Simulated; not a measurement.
# PdCl4Bi2, a composed functional: a self-consistent calculation at fixed positions

Program: an electronic-structure code (development build), plane waves with its own PAW datasets. The cell is a known structure type with other elements put in, then strained and with its atoms displaced. It was generated, and needn't be a real material.

## Input

Lengths are in Å, energies in eV and positions fractional. Keys for the starting density, mixing and convergence are left out.

```yaml
crystal:
  lattice:
    - [7.139557, 0.007159, -0.12758]
    - [0.007159, 7.180068, -0.04587]
    - [-0.076267, -0.027421, 4.28253]
  atoms:
    - { symbol: Pd, position: [0.999241, 0.007448, 0.014755] }
    - { symbol: Cl, position: [0.236413, 0.220625, 0.979391] }
    - { symbol: Cl, position: [0.769914, 0.232114, 0.001289] }
    - { symbol: Cl, position: [0.76986, 0.762961, 0.016219] }
    - { symbol: Cl, position: [0.219667, 0.783051, 0.995171] }
    - { symbol: Bi, position: [0.996713, 0.516237, 0.520346] }
    - { symbol: Bi, position: [0.508585, 0.009133, 0.523514] }
kpoints:
  mp_grid: { grid: [3, 3, 4], shift: [0.0, 0.0, 0.5] }
magnetization:
  spin_polarized: false
scf:
  occupations: { method: fermi_dirac, width: 0.0412 }
  lower_state_search: "off"
hamiltonian:
  pseudopotentials: { kind: paw }
  xc: { exchange: rpw86, correlation: lda }
basis:
  ecutwfc: 420
```

## Result

- Free energy: -36684.9346 eV per cell, -5240.7049 eV per atom (its zero depends on the PAW datasets)
- Energy extrapolated to zero smearing: -36684.9116 eV per cell
- Valence electrons: 76
- k-points at the start of the run: 18
- Spin: not polarised

Electrons near each atom are the smooth valence density's integral over a sphere (radii in Å: Pd 1.40, Cl 1.28, Bi 1.40). The spheres may overlap, only waves up to 11 Å⁻¹ are summed, and the values aren't ionic charges.

| Atom | Electrons |
|---|---|
| Pd 1 | 17.44 |
| Cl 2 | 6.22 |
| Cl 3 | 6.23 |
| Cl 4 | 6.19 |
| Cl 5 | 6.26 |
| Bi 6 | 12.56 |
| Bi 7 | 12.55 |

Long-wave Fourier components of the smooth valence density, as its integral over the cell times exp(-iG·r), in electrons:

| h k l | d, Å | Re | Im |
|---|---|---|---|
| 0 1 0 | 7.180 | 20.1 | -0.20 |
| 1 0 0 | 7.136 | 19.7 | 1.07 |
| 1 1 0 | 5.066 | -7.25 | 1.05 |
| 1 -1 0 | 5.057 | -7.03 | -2.27 |
| 0 0 1 | 4.280 | 13.4 | 1.80 |
| 1 0 -1 | 3.730 | 14.5 | 0.81 |
| 0 1 -1 | 3.697 | 15.0 | -0.09 |
| 0 1 1 | 3.656 | 16.4 | -1.94 |
| 1 0 1 | 3.614 | 16.3 | -1.95 |
| 0 2 0 | 3.590 | 14.7 | -4.23 |
| 2 0 0 | 3.568 | 14.7 | -0.69 |
| 1 1 -1 | 3.326 | 29.8 | 1.01 |
| 1 -1 -1 | 3.294 | 29.3 | 4.02 |
| 1 -1 1 | 3.241 | 29.5 | -2.88 |

This state isn't known to be the ground state.
